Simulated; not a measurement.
# Cr2As2, PBE: a self-consistent calculation at fixed positions

Program: an electronic-structure code (development build), plane waves with its own PAW datasets. The cell is a known structure type with other elements put in, at an estimated volume. It was generated, and needn't be a real material.

## Input

Lengths are in Å, energies in eV and positions fractional. Keys for the starting density, mixing and convergence are left out.

```yaml
crystal:
  lattice:
    - [0.0, 2.661488, 2.661488]
    - [2.661488, 0.0, 2.661488]
    - [5.322976, 5.322976, 0.0]
  atoms:
    - { symbol: Cr, position: [0.0, 0.0, 0.0], spin: 2.53, spin_axis: [0.0, 0.0, 1.0] }
    - { symbol: As, position: [0.25, 0.25, 0.125] }
    - { symbol: Cr, position: [0.0, 0.0, 0.5], spin: 2.53, spin_axis: [1.0, 0.0, 0.0] }
    - { symbol: As, position: [0.25, 0.25, 0.625] }
kpoints:
  mp_grid: { grid: [6, 6, 3], shift: [0.0, 0.0, 0.5] }
magnetization:
  noncollinear: true
  spin_orbit: false
scf:
  occupations: { method: gaussian, width: 0.072 }
hamiltonian:
  pseudopotentials: { kind: paw }
  xc: pbe
basis:
  ecutwfc: 420
```

## Result

The moments were held by a constraint that the input above leaves out: spin_locking {"lock_directions": true}.

- Free energy: -16466.0798 eV per cell, -4116.5199 eV per atom (its zero depends on the PAW datasets)
- Energy extrapolated to zero smearing: -16466.0770 eV per cell
- Valence electrons: 58
- k-points at the start of the run: 108 (the crystal's symmetry wasn't imposed)
- Spin: spinor wavefunctions
- Total spin moment of the cell: about (2.3, 0.0, 2.3) μB

Electrons near each atom are the smooth valence density's integral over a sphere (radii in Å: Cr 1.40, As 1.40). The spheres may overlap, only waves up to 11 Å⁻¹ are summed, and the values aren't ionic charges. The spin moments are the program's own, under a smooth weight round each atom that overlaps its neighbours', so an atom can show some of a neighbour's spin and they needn't add up to the total.

| Atom | Electrons | Spin moment (x, y, z), μB |
|---|---|---|
| Cr 1 | 13.64 | -0.01, 0.00, 2.12 |
| As 2 | 14.59 | 0.00, 0.00, -0.01 |
| Cr 3 | 13.64 | 2.12, 0.00, -0.01 |
| As 4 | 14.59 | -0.01, 0.00, 0.00 |

Long-wave Fourier components of the smooth valence density, as the integral over the cell of the density times exp(-iG·r), in electrons:

| h k l | d, Å | Re | Im |
|---|---|---|---|
| 0 0 2 | 3.073 | 19.0 | -20.5 |
| 0 1 0 | 3.073 | 19.0 | -20.5 |
| 1 0 0 | 3.073 | 19.0 | -20.5 |
| 1 1 2 | 3.073 | 19.0 | 20.5 |
| 0 1 2 | 2.662 | -1.29 | 0.00 |
| 1 0 2 | 2.662 | -1.29 | 0.00 |
| 1 1 0 | 2.662 | -1.29 | 0.00 |
| 0 1 -2 | 1.882 | 25.8 | 0.00 |
| 1 0 -2 | 1.882 | 25.8 | 0.00 |
| 1 1 4 | 1.882 | 25.8 | 0.00 |
| 1 2 2 | 1.882 | 25.8 | 0.00 |
| 1 -1 0 | 1.882 | 25.8 | 0.00 |
| 2 1 2 | 1.882 | 25.8 | 0.00 |
| 0 1 4 | 1.605 | 9.99 | 11.0 |
